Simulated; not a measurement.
# O4Na4Cu4, PBE +U: a self-consistent calculation at fixed positions

Program: an electronic-structure code (development build), plane waves with its own PAW datasets. The cell is strained, with displaced atoms. It was generated, and needn't be a real material.

## Input

Lengths are in Å, energies in eV and positions fractional. Keys for the starting density, mixing and convergence are left out.

```yaml
crystal:
  lattice:
    - [-0.104248, -0.071794, 4.734655]
    - [4.547565, -4.639843, 2.336511]
    - [4.51318, 4.50121, -2.534485]
  atoms:
    - { symbol: O, position: [0.966777, 0.287635, 0.298229] }
    - { symbol: O, position: [0.300497, 0.703792, 0.294853] }
    - { symbol: O, position: [0.986795, 0.707691, 0.723396] }
    - { symbol: O, position: [0.672541, 0.299751, 0.721818] }
    - { symbol: Na, position: [0.212876, 0.327077, 0.675591] }
    - { symbol: Na, position: [0.491992, 0.313205, 0.335846] }
    - { symbol: Na, position: [0.809242, 0.670639, 0.319792] }
    - { symbol: Na, position: [0.495402, 0.677424, 0.66617] }
    - { symbol: Cu, position: [0.176863, 0.96182, 0.310757] }
    - { symbol: Cu, position: [0.157657, 0.713161, 0.009178] }
    - { symbol: Cu, position: [0.827427, 0.031979, 0.721778] }
    - { symbol: Cu, position: [0.865505, 0.280034, 0.991591] }
kpoints:
  mp_grid: { grid: [4, 3, 3], shift: [0.5, 0.5, 0.0] }
magnetization:
  spin_polarized: false
scf:
  occupations: { method: fermi_dirac }
hamiltonian:
  pseudopotentials: { kind: paw }
  xc: pbe
  hubbard:
    projectors: all-electron-ortho-atomic
    sites:
      - { species: Cu, l: d, u_eff: 3.29 }
      - { species: O, l: p, u_eff: 1.27 }
basis:
  ecutwfc: 420
```

## Result

- Free energy: -34712.8120 eV per cell, -2892.7343 eV per atom (its zero depends on the PAW datasets)
- Energy extrapolated to zero smearing: -34712.8120 eV per cell
- Valence electrons: 136
- k-points at the start of the run: 18
- Spin: not polarised

Electrons near each atom are the smooth valence density's integral over a sphere (radii in Å: O 0.95, Na 1.40, Cu 1.40). The spheres may overlap, only waves up to 11 Å⁻¹ are summed, and the values aren't ionic charges.

| Atom | Electrons |
|---|---|
| O 1 | 5.59 |
| O 2 | 5.79 |
| O 3 | 5.63 |
| O 4 | 5.82 |
| Na 5 | 8.51 |
| Na 6 | 8.33 |
| Na 7 | 8.34 |
| Na 8 | 8.36 |
| Cu 9 | 19.16 |
| Cu 10 | 19.28 |
| Cu 11 | 19.00 |
| Cu 12 | 19.26 |

Eigenvalues of the Hubbard occupation matrices (for one spin):

- O 1 2p: 0.85 0.85 0.92
- O 2 2p: 0.85 0.86 0.93
- O 3 2p: 0.85 0.85 0.92
- O 4 2p: 0.85 0.86 0.93
- Cu 9 3d: 0.86 1.00 1.00 1.00 1.00
- Cu 10 3d: 0.85 0.99 1.00 1.00 1.00
- Cu 11 3d: 0.88 1.00 1.00 1.00 1.00
- Cu 12 3d: 0.86 0.99 1.00 1.00 1.00

Long-wave Fourier components of the smooth valence density, as the integral over the cell of the density times exp(-iG·r), in electrons:

| h k l | d, Å | Re | Im |
|---|---|---|---|
| 0 1 0 | 6.508 | 6.40 | 0.24 |
| 0 0 1 | 6.305 | 4.87 | 1.18 |
| 0 1 -1 | 4.531 | -16.8 | -1.03 |
| 0 1 1 | 4.525 | 0.54 | 0.02 |
| 1 0 -1 | 4.271 | 45.6 | 2.99 |
| 1 1 -1 | 4.248 | 41.5 | 1.49 |
| 1 0 0 | 4.140 | 30.6 | -1.33 |
| 1 1 0 | 4.117 | 41.9 | 0.79 |
| 0 2 0 | 3.254 | -33.0 | -0.82 |
| 0 0 2 | 3.153 | -26.6 | 6.82 |
| 1 -1 -1 | 3.139 | -0.22 | 1.66 |
| 1 0 -2 | 3.137 | 1.36 | -9.02 |
| 1 1 -2 | 3.129 | -7.57 | -8.88 |
| 1 2 -1 | 3.112 | -16.3 | 0.71 |

This state isn't known to be the ground state.
